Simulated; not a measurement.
# Ho4Ge8Ir4, PBE: a self-consistent calculation at fixed positions

Program: an electronic-structure code (development build), plane waves with its own PAW datasets. The cell is strained, with displaced atoms. It was generated, and needn't be a real material.

## Input

Lengths are in Å, energies in eV and positions fractional. Keys for the starting density, mixing and convergence are left out.

```yaml
crystal:
  lattice:
    - [-0.005409, 0.00877, 8.778435]
    - [4.216875, 0.004226, -0.002603]
    - [2.119101, 7.936017, -4.382573]
  atoms:
    - { symbol: Ho, position: [0.259905, 0.997394, 0.003272] }
    - { symbol: Ho, position: [0.744607, 0.964651, 0.021046] }
    - { symbol: Ge, position: [0.079385, 0.415974, 0.148952] }
    - { symbol: Ge, position: [0.93497, 0.585465, 0.859106] }
    - { symbol: Ge, position: [0.576778, 0.435251, 0.151366] }
    - { symbol: Ge, position: [0.442661, 0.558393, 0.860851] }
    - { symbol: Ho, position: [0.731999, 0.758258, 0.461782] }
    - { symbol: Ho, position: [0.279381, 0.199964, 0.576772] }
    - { symbol: Ge, position: [0.643403, 0.166423, 0.596366] }
    - { symbol: Ge, position: [0.055463, 0.795348, 0.440588] }
    - { symbol: Ge, position: [0.343261, 0.830629, 0.413506] }
    - { symbol: Ge, position: [0.962173, 0.19529, 0.594938] }
    - { symbol: Ir, position: [0.395965, 0.352262, 0.290906] }
    - { symbol: Ir, position: [0.092557, 0.678461, 0.698168] }
    - { symbol: Ir, position: [0.611617, 0.659437, 0.708133] }
    - { symbol: Ir, position: [0.897646, 0.352941, 0.279487] }
kpoints:
  mp_grid: { grid: [3, 5, 3], shift: [0.0, 0.5, 0.5] }
magnetization:
  spin_polarized: false
scf:
  occupations: { method: fermi_dirac }
  lower_state_search: "off"
hamiltonian:
  pseudopotentials: { kind: paw }
  xc: pbe
basis:
  ecutwfc: 420
```

## Result

- Free energy: -127377.1543 eV per cell, -7961.0721 eV per atom (its zero depends on the PAW datasets)
- Energy extrapolated to zero smearing: -127375.7974 eV per cell
- Valence electrons: 264
- k-points at the start of the run: 23
- Spin: not polarised

Electrons near each atom are the smooth valence density's integral over a sphere (radii in Å: Ho 1.40, Ge 1.40, Ir 1.40). The spheres may overlap, only waves up to 11 Å⁻¹ are summed, and the values aren't ionic charges.

| Atom | Electrons |
|---|---|
| Ho 1 | 18.90 |
| Ho 2 | 18.94 |
| Ge 3 | 13.27 |
| Ge 4 | 13.25 |
| Ge 5 | 13.33 |
| Ge 6 | 13.25 |
| Ho 7 | 19.21 |
| Ho 8 | 19.22 |
| Ge 9 | 13.50 |
| Ge 10 | 13.68 |
| Ge 11 | 13.32 |
| Ge 12 | 13.58 |
| Ir 13 | 16.23 |
| Ir 14 | 16.54 |
| Ir 15 | 16.34 |
| Ir 16 | 16.22 |

Long-wave Fourier components of the smooth valence density, as its integral over the cell times exp(-iG·r), in electrons:

| h k l | d, Å | Re | Im |
|---|---|---|---|
| 0 0 1 | 7.938 | -26.4 | 3.10 |
| 1 0 0 | 7.689 | 2.89 | -0.02 |
| 1 0 -1 | 7.676 | -4.66 | 0.12 |
| 1 0 1 | 4.536 | -6.97 | 2.56 |
| 1 0 -2 | 4.528 | -4.00 | 2.80 |
| 2 0 -1 | 4.389 | -23.0 | -2.45 |
| 0 1 1 | 4.078 | -31.2 | 3.16 |
| 0 1 0 | 4.074 | -11.9 | 6.41 |
| 0 0 2 | 3.969 | 21.8 | -16.4 |
| 2 0 0 | 3.844 | -8.56 | -2.26 |
| 2 0 -2 | 3.838 | -5.67 | -8.14 |
| 1 -1 -1 | 3.803 | -7.82 | 1.99 |
| 1 1 0 | 3.799 | -14.5 | -3.18 |
| 1 -1 -2 | 3.431 | 0.07 | -1.51 |

This state isn't known to be the ground state.
